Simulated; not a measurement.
# YPd2Si2, r2SCAN: a self-consistent calculation at fixed positions

Program: an electronic-structure code (development build), plane waves with its own PAW datasets. The cell is strained, with displaced atoms. It was generated, and needn't be a real material.

## Input

Lengths are in Å, energies in eV and positions fractional. Keys for the starting density, mixing and convergence are left out.

```yaml
crystal:
  lattice:
    - [-0.002997, 4.185965, 0.01006]
    - [4.180718, -0.002997, 0.014176]
    - [2.071949, 2.079483, -5.004131]
  atoms:
    - { symbol: "Y", position: [0.005485, 0.999118, 0.028711] }
    - { symbol: Pd, position: [0.719592, 0.245879, 0.44266] }
    - { symbol: Pd, position: [0.220172, 0.707818, 0.513991] }
    - { symbol: Si, position: [0.391123, 0.392527, 0.224211] }
    - { symbol: Si, position: [0.64693, 0.668528, 0.743145] }
kpoints:
  mp_grid: { grid: [5, 5, 4], shift: [0.0, 0.5, 0.0] }
magnetization:
  spin_polarized: false
scf:
  occupations: { method: methfessel_paxton, width: 0.1492 }
  lower_state_search: "off"
hamiltonian:
  pseudopotentials: { kind: paw }
  xc: r2scan
basis:
  ecutwfc: 500
```

## Result

- Free energy: -19113.2215 eV per cell, -3822.6443 eV per atom (its zero depends on the PAW datasets)
- Energy extrapolated to zero smearing: -19113.2211 eV per cell
- Valence electrons: 55
- k-points at the start of the run: 51
- Spin: not polarised

Electrons near each atom are the smooth valence density's integral over a sphere (radii in Å: Y 1.40, Pd 1.40, Si 1.40). The spheres may overlap, only waves up to 11 Å⁻¹ are summed, and the values aren't ionic charges.

| Atom | Electrons |
|---|---|
| Y 1 | 8.80 |
| Pd 2 | 17.71 |
| Pd 3 | 17.60 |
| Si 4 | 3.92 |
| Si 5 | 3.68 |

Long-wave Fourier components of the smooth valence density, as its integral over the cell times exp(-iG·r), in electrons:

| h k l | d, Å | Re | Im |
|---|---|---|---|
| 0 0 1 | 5.016 | -21.3 | -5.48 |
| 1 0 0 | 3.870 | 4.05 | 0.06 |
| 0 1 0 | 3.868 | 1.03 | 0.01 |
| 1 0 1 | 3.857 | 9.52 | 0.60 |
| 0 1 1 | 3.850 | 0.80 | -1.71 |
| 1 -1 0 | 2.960 | -15.8 | -1.08 |
| 1 1 1 | 2.956 | -13.5 | -12.0 |
| 0 1 -1 | 2.620 | 12.2 | 0.61 |
| 1 0 -1 | 2.619 | 0.57 | 0.18 |
| 1 0 2 | 2.607 | -3.29 | -5.68 |
| 0 1 2 | 2.603 | 10.8 | 1.22 |
| 1 1 0 | 2.556 | 23.0 | 6.57 |
| 1 -1 1 | 2.551 | 22.7 | 2.48 |
| 1 -1 -1 | 2.548 | 24.2 | -1.23 |

This state isn't known to be the ground state.
